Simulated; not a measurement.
# Cu4Bi4S8, a composed functional: a self-consistent calculation at fixed positions

Program: an electronic-structure code (development build), plane waves with its own PAW datasets. The cell is strained, with displaced atoms. It was generated, and needn't be a real material.

## Input

Lengths are in Å, energies in eV and positions fractional. Keys for the starting density, mixing and convergence are left out.

```yaml
crystal:
  lattice:
    - [6.398642, 0.015802, 0.034741]
    - [0.010076, 3.974997, -0.076879]
    - [0.082395, -0.285963, 14.656474]
  atoms:
    - { symbol: Cu, position: [0.77462, 0.722431, 0.165371] }
    - { symbol: Cu, position: [0.758447, 0.306662, 0.674599] }
    - { symbol: Cu, position: [0.252061, 0.707999, 0.316125] }
    - { symbol: Cu, position: [0.245549, 0.281281, 0.820591] }
    - { symbol: Bi, position: [0.243367, 0.225559, 0.064823] }
    - { symbol: Bi, position: [0.268097, 0.749351, 0.578422] }
    - { symbol: Bi, position: [0.74197, 0.287524, 0.433474] }
    - { symbol: Bi, position: [0.752451, 0.752958, 0.925559] }
    - { symbol: S, position: [0.644213, 0.270366, 0.090892] }
    - { symbol: S, position: [0.880327, 0.785045, 0.604173] }
    - { symbol: S, position: [0.123007, 0.26741, 0.398438] }
    - { symbol: S, position: [0.345372, 0.728545, 0.894701] }
    - { symbol: S, position: [0.136696, 0.750399, 0.176868] }
    - { symbol: S, position: [0.383481, 0.221558, 0.660517] }
    - { symbol: S, position: [0.652279, 0.726473, 0.339245] }
    - { symbol: S, position: [0.884021, 0.272466, 0.821619] }
kpoints:
  mp_grid: { grid: [3, 5, 2], shift: [0.0, 0.0, 0.0] }
magnetization:
  spin_polarized: false
scf:
  occupations: { method: gaussian, width: 0.0625 }
  lower_state_search: "off"
hamiltonian:
  pseudopotentials: { kind: paw }
  xc: { exchange: rpbe, correlation: pbe }
basis:
  ecutwfc: 420
```

## Result

- Free energy: -83416.5493 eV per cell, -5213.5343 eV per atom (its zero depends on the PAW datasets)
- Energy extrapolated to zero smearing: -83416.5493 eV per cell
- Valence electrons: 184
- k-points at the start of the run: 16
- Spin: not polarised

Electrons near each atom are the smooth valence density's integral over a sphere (radii in Å: Cu 1.40, Bi 1.40, S 1.32). The spheres may overlap, only waves up to 11 Å⁻¹ are summed, and the values aren't ionic charges.

| Atom | Electrons |
|---|---|
| Cu 1 | 18.44 |
| Cu 2 | 18.56 |
| Cu 3 | 18.51 |
| Cu 4 | 18.61 |
| Bi 5 | 12.69 |
| Bi 6 | 12.89 |
| Bi 7 | 12.88 |
| Bi 8 | 12.70 |
| S 9 | 5.34 |
| S 10 | 5.38 |
| S 11 | 5.35 |
| S 12 | 5.38 |
| S 13 | 5.43 |
| S 14 | 5.55 |
| S 15 | 5.46 |
| S 16 | 5.42 |

Long-wave Fourier components of the smooth valence density, as the integral over the cell of the density times exp(-iG·r), in electrons:

| h k l | d, Å | Re | Im |
|---|---|---|---|
| 0 0 1 | 14.648 | 0.75 | 2.58 |
| 0 0 2 | 7.324 | -14.7 | -3.04 |
| 1 0 0 | 6.398 | 4.39 | -0.13 |
| 1 0 1 | 5.888 | -0.52 | -2.49 |
| 1 0 -1 | 5.839 | -0.23 | 0.76 |
| 0 0 3 | 4.883 | 1.48 | -1.06 |
| 1 0 2 | 4.845 | 17.1 | 3.34 |
| 1 0 -2 | 4.792 | -24.9 | 6.18 |
| 0 1 0 | 3.973 | -17.5 | 0.89 |
| 1 0 3 | 3.903 | -1.72 | -2.78 |
| 0 1 -1 | 3.872 | -39.0 | 1.68 |
| 1 0 -3 | 3.861 | -15.3 | -0.55 |
| 0 1 1 | 3.797 | 46.3 | 1.77 |
| 0 0 4 | 3.662 | -43.0 | -3.35 |

This state isn't known to be the ground state.
